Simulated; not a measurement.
# Pt24Zn8, a composed functional: a self-consistent calculation at fixed positions

Program: an electronic-structure code (development build), plane waves with its own PAW datasets. The cell is strained, with displaced atoms. It was generated, and needn't be a real material.

## Input

Lengths are in Å, energies in eV and positions fractional. Keys for the starting density, mixing and convergence are left out.

```yaml
crystal:
  lattice:
    - [7.521036, 4.081052, 0.044771]
    - [0.087556, 7.986991, -0.136898]
    - [0.069442, -4.130394, 8.014921]
  atoms:
    - { symbol: Pt, position: [0.51349, 0.11776, 0.234858] }
    - { symbol: Pt, position: [0.542987, 0.594216, 0.253064] }
    - { symbol: Pt, position: [0.999313, 0.160767, 0.739298] }
    - { symbol: Pt, position: [0.016327, 0.392336, 0.25493] }
    - { symbol: Pt, position: [0.980503, 0.625608, 0.745217] }
    - { symbol: Pt, position: [0.99821, 0.872008, 0.245299] }
    - { symbol: Pt, position: [0.486488, 0.396946, 0.754893] }
    - { symbol: Pt, position: [0.501878, 0.868342, 0.783573] }
    - { symbol: Pt, position: [0.270724, 0.980278, 0.234555] }
    - { symbol: Pt, position: [0.241873, 0.521971, 0.226395] }
    - { symbol: Pt, position: [0.77646, 0.990216, 0.759555] }
    - { symbol: Pt, position: [0.750786, 0.286507, 0.256226] }
    - { symbol: Pt, position: [0.748258, 0.480219, 0.737981] }
    - { symbol: Pt, position: [0.762251, 0.712863, 0.228428] }
    - { symbol: Pt, position: [0.254567, 0.221702, 0.733677] }
    - { symbol: Pt, position: [0.237019, 0.734008, 0.700319] }
    - { symbol: Pt, position: [0.259996, 0.120803, 0.977171] }
    - { symbol: Pt, position: [0.258221, 0.596399, 0.021585] }
    - { symbol: Pt, position: [0.752249, 0.13782, 0.502264] }
    - { symbol: Pt, position: [0.750251, 0.370847, 0.983123] }
    - { symbol: Pt, position: [0.733739, 0.631499, 0.50834] }
    - { symbol: Pt, position: [0.741758, 0.901064, 0.033497] }
    - { symbol: Pt, position: [0.231401, 0.352128, 0.486503] }
    - { symbol: Pt, position: [0.239132, 0.850848, 0.517442] }
    - { symbol: Zn, position: [0.990655, 0.03586, 0.016481] }
    - { symbol: Zn, position: [0.982718, 0.500417, 0.986992] }
    - { symbol: Zn, position: [0.499029, 0.0061, 0.50478] }
    - { symbol: Zn, position: [0.515278, 0.216469, 0.978847] }
    - { symbol: Zn, position: [0.489576, 0.475847, 0.459504] }
    - { symbol: Zn, position: [0.492004, 0.746682, 0.992676] }
    - { symbol: Zn, position: [0.989152, 0.258769, 0.510316] }
    - { symbol: Zn, position: [0.002272, 0.750947, 0.506528] }
kpoints:
  mp_grid: { grid: [3, 3, 3], shift: [0.5, 0.5, 0.0] }
magnetization:
  spin_polarized: false
scf:
  occupations: { method: fermi_dirac, width: 0.1009 }
  lower_state_search: "off"
hamiltonian:
  pseudopotentials: { kind: paw }
  xc: { exchange: r2scan, correlation: pbe }
basis:
  ecutwfc: 500
```

## Result

- Free energy: -327439.7699 eV per cell, -10232.4928 eV per atom (its zero depends on the PAW datasets)
- Energy extrapolated to zero smearing: -327439.3619 eV per cell
- Valence electrons: 528
- k-points at the start of the run: 14
- Spin: not polarised

Electrons near each atom are the smooth valence density's integral over a sphere (radii in Å: Pt 1.40, Zn 1.40). The spheres may overlap, only waves up to 11 Å⁻¹ are summed, and the values aren't ionic charges.

| Atom | Electrons |
|---|---|
| Pt 1 | 17.25 |
| Pt 2 | 17.49 |
| Pt 3 | 17.51 |
| Pt 4 | 17.21 |
| Pt 5 | 17.10 |
| Pt 6 | 17.17 |
| Pt 7 | 17.05 |
| Pt 8 | 17.35 |
| Pt 9 | 17.03 |
| Pt 10 | 17.44 |
| Pt 11 | 17.13 |
| Pt 12 | 17.46 |
| Pt 13 | 17.38 |
| Pt 14 | 17.23 |
| Pt 15 | 17.22 |
| Pt 16 | 17.38 |
| Pt 17 | 17.25 |
| Pt 18 | 17.34 |
| Pt 19 | 17.13 |
| Pt 20 | 17.28 |
| Pt 21 | 17.21 |
| Pt 22 | 17.35 |
| Pt 23 | 17.16 |
| Pt 24 | 17.44 |
| Zn 25 | 11.33 |
| Zn 26 | 11.65 |
| Zn 27 | 11.30 |
| Zn 28 | 11.61 |
| Zn 29 | 11.62 |
| Zn 30 | 11.57 |
| Zn 31 | 11.64 |
| Zn 32 | 11.68 |

Long-wave Fourier components of the smooth valence density, as its integral over the cell times exp(-iG·r), in electrons:

| h k l | d, Å | Re | Im |
|---|---|---|---|
| 0 0 1 | 7.940 | 1.79 | -0.45 |
| 1 0 0 | 7.473 | 2.83 | 7.40 |
| 1 1 -1 | 6.531 | -19.3 | 2.80 |
| 0 1 -1 | 6.492 | -1.49 | -10.4 |
| 1 1 0 | 6.449 | -0.63 | -7.07 |
| 0 1 0 | 6.283 | -12.2 | -5.83 |
| 1 0 1 | 5.525 | -7.30 | 9.99 |
| 1 0 -1 | 5.362 | -14.1 | 1.82 |
| 0 1 -2 | 4.309 | -8.33 | -0.40 |
| 1 1 -2 | 4.281 | -7.48 | 11.6 |
| 1 1 1 | 4.212 | -1.32 | 0.90 |
| 2 1 0 | 4.132 | 5.16 | 7.49 |
| 0 1 1 | 4.129 | 14.3 | 6.11 |
| 2 1 -1 | 4.118 | -4.16 | 6.66 |

This state isn't known to be the ground state.
